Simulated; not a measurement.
# Hg4CuNi4, PBE: a self-consistent calculation at fixed positions

Program: an electronic-structure code (development build), plane waves with its own PAW datasets. The cell is a known structure type with other elements put in, then strained and with its atoms displaced. It was generated, and needn't be a real material.

## Input

Lengths are in Å, energies in eV and positions fractional. Keys for the starting density, mixing and convergence are left out.

```yaml
crystal:
  lattice:
    - [-0.000986, 3.84339, 0.004466]
    - [4.951151, -1.922969, -0.002604]
    - [-1.940618, 1.912505, -8.339101]
  atoms:
    - { symbol: Hg, position: [0.1286, 0.854316, 0.626699] }
    - { symbol: Hg, position: [0.901573, 0.158356, 0.361783] }
    - { symbol: Hg, position: [0.776135, 0.363757, 0.847788] }
    - { symbol: Hg, position: [0.248595, 0.647525, 0.160876] }
    - { symbol: Cu, position: [0.986181, 0.00975, 0.005981] }
    - { symbol: Ni, position: [0.384086, 0.378417, 0.614271] }
    - { symbol: Ni, position: [0.616067, 0.621593, 0.38438] }
    - { symbol: Ni, position: [0.471056, 0.769432, 0.847676] }
    - { symbol: Ni, position: [0.545326, 0.221924, 0.148694] }
kpoints:
  mp_grid: { grid: [5, 4, 2], shift: [0.0, 0.0, 0.0] }
magnetization:
  spin_polarized: false
scf:
  occupations: { method: fermi_dirac }
  lower_state_search: "off"
hamiltonian:
  pseudopotentials: { kind: paw }
  xc: pbe
basis:
  ecutwfc: 420
```

## Result

- Free energy: -85235.2428 eV per cell, -9470.5825 eV per atom (its zero depends on the PAW datasets)
- Energy extrapolated to zero smearing: -85235.1117 eV per cell
- Valence electrons: 171
- k-points at the start of the run: 22
- Spin: not polarised

Electrons near each atom are the smooth valence density's integral over a sphere (radii in Å: Hg 1.40, Cu 1.40, Ni 1.38). The spheres may overlap, only waves up to 11 Å⁻¹ are summed, and the values aren't ionic charges.

| Atom | Electrons |
|---|---|
| Hg 1 | 18.57 |
| Hg 2 | 18.58 |
| Hg 3 | 18.57 |
| Hg 4 | 18.58 |
| Cu 5 | 18.53 |
| Ni 6 | 17.41 |
| Ni 7 | 17.42 |
| Ni 8 | 17.50 |
| Ni 9 | 17.58 |

Long-wave Fourier components of the smooth valence density, as its integral over the cell times exp(-iG·r), in electrons:

| h k l | d, Å | Re | Im |
|---|---|---|---|
| 0 0 1 | 8.341 | 8.10 | -2.03 |
| 0 1 0 | 4.822 | -3.06 | -0.94 |
| 0 1 -1 | 4.657 | 22.4 | -0.23 |
| 0 0 2 | 4.171 | -4.27 | -0.98 |
| 0 1 1 | 3.817 | 3.99 | -2.73 |
| 0 1 -2 | 3.581 | 21.3 | 2.69 |
| 1 0 0 | 3.553 | -11.0 | 0.62 |
| 1 -1 1 | 3.552 | -11.3 | 3.12 |
| 1 -1 0 | 3.435 | 7.71 | 4.23 |
| 1 0 1 | 3.430 | 11.0 | 3.63 |
| 1 0 -1 | 3.128 | -5.74 | 5.36 |
| 1 -1 2 | 3.123 | -7.69 | -0.22 |
| 1 -1 -1 | 2.899 | -30.9 | 3.28 |
| 1 0 2 | 2.893 | -32.1 | 3.03 |

This state isn't known to be the ground state.
